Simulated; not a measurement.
# ZnO2Al2, HSE06: a self-consistent calculation at fixed positions

Program: an electronic-structure code (development build), plane waves with its own PAW datasets. The cell is a known structure type with other elements put in, at an estimated volume. It was generated, and needn't be a real material.

## Input

Lengths are in Å, energies in eV and positions fractional. Keys for the starting density, mixing and convergence are left out.

```yaml
crystal:
  lattice:
    - [0.0, 2.831814, 0.0]
    - [2.452445, -1.415907, 0.0]
    - [-0.817475, 1.415907, -7.801649]
  atoms:
    - { symbol: Zn, position: [0.0, 0.0, 0.0] }
    - { symbol: O, position: [0.3894, 0.6521, 0.8733] }
    - { symbol: O, position: [0.6106, 0.3479, 0.1267] }
    - { symbol: Al, position: [0.7911, 0.22333, 0.64113] }
    - { symbol: Al, position: [0.2089, 0.77667, 0.35887] }
kpoints:
  mp_grid: { grid: [5, 5, 1], shift: [0, 0, 0] }
magnetization:
  spin_polarized: false
scf:
  occupations: { method: gaussian, width: 0.1886 }
hamiltonian:
  pseudopotentials: { kind: paw }
  xc: hse06
basis:
  ecutwfc: 420
```

## Result

The hybrid ran on the mesh above. Its free energy and density were then corrected to a 7×7×3 mesh, by adding the change that a PBE run showed between the two meshes.

- Free energy: -5526.9999 eV per cell, -1105.4000 eV per atom (its zero depends on the PAW datasets)
- Valence electrons: 30
- k-points at the start of the run: 13
- Spin: not polarised

Electrons near each atom are the smooth valence density's integral over a sphere (radii in Å: Zn 1.40, O 0.95, Al 1.40). The spheres may overlap, only waves up to 11 Å⁻¹ are summed, and the values aren't ionic charges.

| Atom | Electrons |
|---|---|
| Zn 1 | 13.04 |
| O 2 | 5.80 |
| O 3 | 5.80 |
| Al 4 | 2.05 |
| Al 5 | 2.05 |

Long-wave Fourier components of the smooth valence density, as its integral over the cell times exp(-iG·r), in electrons:

| h k l | d, Å | Re | Im |
|---|---|---|---|
| 0 0 1 | 7.802 | 16.4 | 0.00 |
| 0 0 2 | 3.901 | 9.08 | 0.00 |
| 0 0 3 | 2.600 | 1.97 | 0.00 |
| 0 1 0 | 2.439 | 3.16 | 0.00 |
| 1 0 0 | 2.439 | 1.70 | 0.00 |
| 1 -1 1 | 2.439 | 1.69 | 0.00 |
| 0 1 -1 | 2.400 | 8.79 | 0.00 |
| 1 0 1 | 2.400 | 6.83 | 0.00 |
| 1 -1 0 | 2.400 | 6.84 | 0.00 |
| 0 1 1 | 2.262 | -0.04 | 0.00 |
| 1 0 -1 | 2.262 | -0.10 | 0.00 |
| 1 -1 2 | 2.262 | -0.12 | 0.00 |
| 0 1 -2 | 2.172 | 12.4 | 0.00 |
| 1 0 2 | 2.172 | 11.3 | 0.00 |

This state isn't known to be the ground state.
